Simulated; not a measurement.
# Re4Ce2Au2, PBE: a self-consistent calculation at fixed positions

Program: an electronic-structure code (development build), plane waves with its own PAW datasets. The cell is a known structure type with other elements put in, then strained and with its atoms displaced. It was generated, and needn't be a real material.

## Input

Lengths are in Å, energies in eV and positions fractional. Keys for the starting density, mixing and convergence are left out.

```yaml
crystal:
  lattice:
    - [3.972507, -0.020085, 0.083153]
    - [-0.020085, 4.123843, 0.074308]
    - [0.177485, 0.158607, 8.475129]
  atoms:
    - { symbol: Re, position: [0.261174, 0.245473, 0.81794] }
    - { symbol: Re, position: [0.726584, 0.772684, 0.186602] }
    - { symbol: Ce, position: [0.725605, 0.756304, 0.759999] }
    - { symbol: Ce, position: [0.268712, 0.243875, 0.229304] }
    - { symbol: Re, position: [0.741796, 0.280845, 0.492966] }
    - { symbol: Re, position: [0.227083, 0.780794, 0.473806] }
    - { symbol: Au, position: [0.728374, 0.242394, 0.008273] }
    - { symbol: Au, position: [0.238164, 0.751621, 0.008189] }
kpoints:
  mp_grid: { grid: [5, 5, 2], shift: [0.5, 0.5, 0.5] }
magnetization:
  spin_polarized: false
scf:
  occupations: { method: fermi_dirac }
  lower_state_search: "off"
hamiltonian:
  pseudopotentials: { kind: paw }
  xc: pbe
basis:
  ecutwfc: 420
```

## Result

- Free energy: -82912.7756 eV per cell, -10364.0969 eV per atom (its zero depends on the PAW datasets)
- Energy extrapolated to zero smearing: -82912.6076 eV per cell
- Valence electrons: 122
- k-points at the start of the run: 25
- Spin: not polarised

Electrons near each atom are the smooth valence density's integral over a sphere (radii in Å: Re 1.40, Ce 1.40, Au 1.40). The spheres may overlap, only waves up to 11 Å⁻¹ are summed, and the values aren't ionic charges.

| Atom | Electrons |
|---|---|
| Re 1 | 13.92 |
| Re 2 | 14.10 |
| Ce 3 | 9.76 |
| Ce 4 | 10.03 |
| Re 5 | 13.44 |
| Re 6 | 13.47 |
| Au 7 | 18.65 |
| Au 8 | 18.60 |

Long-wave Fourier components of the smooth valence density, as its integral over the cell times exp(-iG·r), in electrons:

| h k l | d, Å | Re | Im |
|---|---|---|---|
| 0 0 1 | 8.465 | 21.1 | -4.82 |
| 0 0 2 | 4.233 | 21.2 | 0.94 |
| 0 1 0 | 4.122 | 3.26 | -0.13 |
| 1 0 0 | 3.970 | -4.07 | -0.17 |
| 0 1 1 | 3.761 | 8.43 | -1.94 |
| 1 0 1 | 3.654 | 1.88 | -0.69 |
| 0 1 -1 | 3.653 | -5.36 | 0.75 |
| 1 0 -1 | 3.537 | -7.39 | -1.29 |
| 0 1 2 | 3.009 | 7.67 | -1.16 |
| 1 0 2 | 2.958 | 14.5 | 0.90 |
| 0 1 -2 | 2.900 | -8.88 | -0.39 |
| 1 -1 0 | 2.875 | -13.6 | -4.83 |
| 1 1 0 | 2.844 | 13.5 | 1.43 |
| 1 0 -2 | 2.837 | -9.26 | -0.83 |

This state isn't known to be the ground state.
